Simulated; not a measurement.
# LaTe, a composed functional: a self-consistent calculation at fixed positions

Program: an electronic-structure code (development build), plane waves with its own PAW datasets. The cell is strained, with displaced atoms. It was generated, and needn't be a real material.

## Input

Lengths are in Å, energies in eV and positions fractional. Keys for the starting density, mixing and convergence are left out.

```yaml
crystal:
  lattice:
    - [0.057832, 3.203685, 3.280015]
    - [3.308344, 0.037819, 3.300028]
    - [3.324516, 3.23987, 0.021647]
  atoms:
    - { symbol: La, position: [0.002823, 0.991257, 0.997365] }
    - { symbol: Te, position: [0.480561, 0.511785, 0.490351] }
kpoints:
  mp_grid: { grid: [5, 5, 5], shift: [0.0, 0.0, 0.5] }
magnetization:
  spin_polarized: false
scf:
  occupations: { method: fermi_dirac, width: 0.0244 }
  lower_state_search: "off"
hamiltonian:
  pseudopotentials: { kind: paw }
  xc: { exchange: r2scan, correlation: pbe }
basis:
  ecutwfc: 500
```

## Result

- Free energy: -13262.1827 eV per cell, -6631.0913 eV per atom (its zero depends on the PAW datasets)
- Energy extrapolated to zero smearing: -13262.1809 eV per cell
- Valence electrons: 27
- k-points at the start of the run: 63
- Spin: not polarised

Electrons near each atom are the smooth valence density's integral over a sphere (radii in Å: La 1.40, Te 1.40). The spheres may overlap, only waves up to 11 Å⁻¹ are summed, and the values aren't ionic charges.

| Atom | Electrons |
|---|---|
| La 1 | 8.16 |
| Te 2 | 14.27 |

Long-wave Fourier components of the smooth valence density, as its integral over the cell times exp(-iG·r), in electrons:

| h k l | d, Å | Re | Im |
|---|---|---|---|
| 1 1 1 | 3.804 | -5.70 | -0.93 |
| 0 0 1 | 3.772 | -5.72 | -0.59 |
| 0 1 0 | 3.745 | -5.72 | 1.13 |
| 1 0 0 | 3.716 | -5.66 | -1.46 |
| 0 1 1 | 3.287 | 14.7 | 0.19 |
| 1 1 0 | 3.279 | 14.7 | 0.66 |
| 1 0 1 | 3.202 | 14.1 | 1.79 |
| 1 2 1 | 2.336 | 9.56 | 0.50 |
| 1 1 2 | 2.320 | 9.35 | 1.37 |
| 1 0 -1 | 2.307 | 9.39 | 0.36 |
| 2 1 1 | 2.291 | 9.08 | 1.70 |
| 0 1 -1 | 2.291 | 9.21 | -0.87 |
| 1 -1 0 | 2.268 | 8.99 | 1.21 |
| 1 2 2 | 1.996 | -4.44 | -0.39 |

This state isn't known to be the ground state.
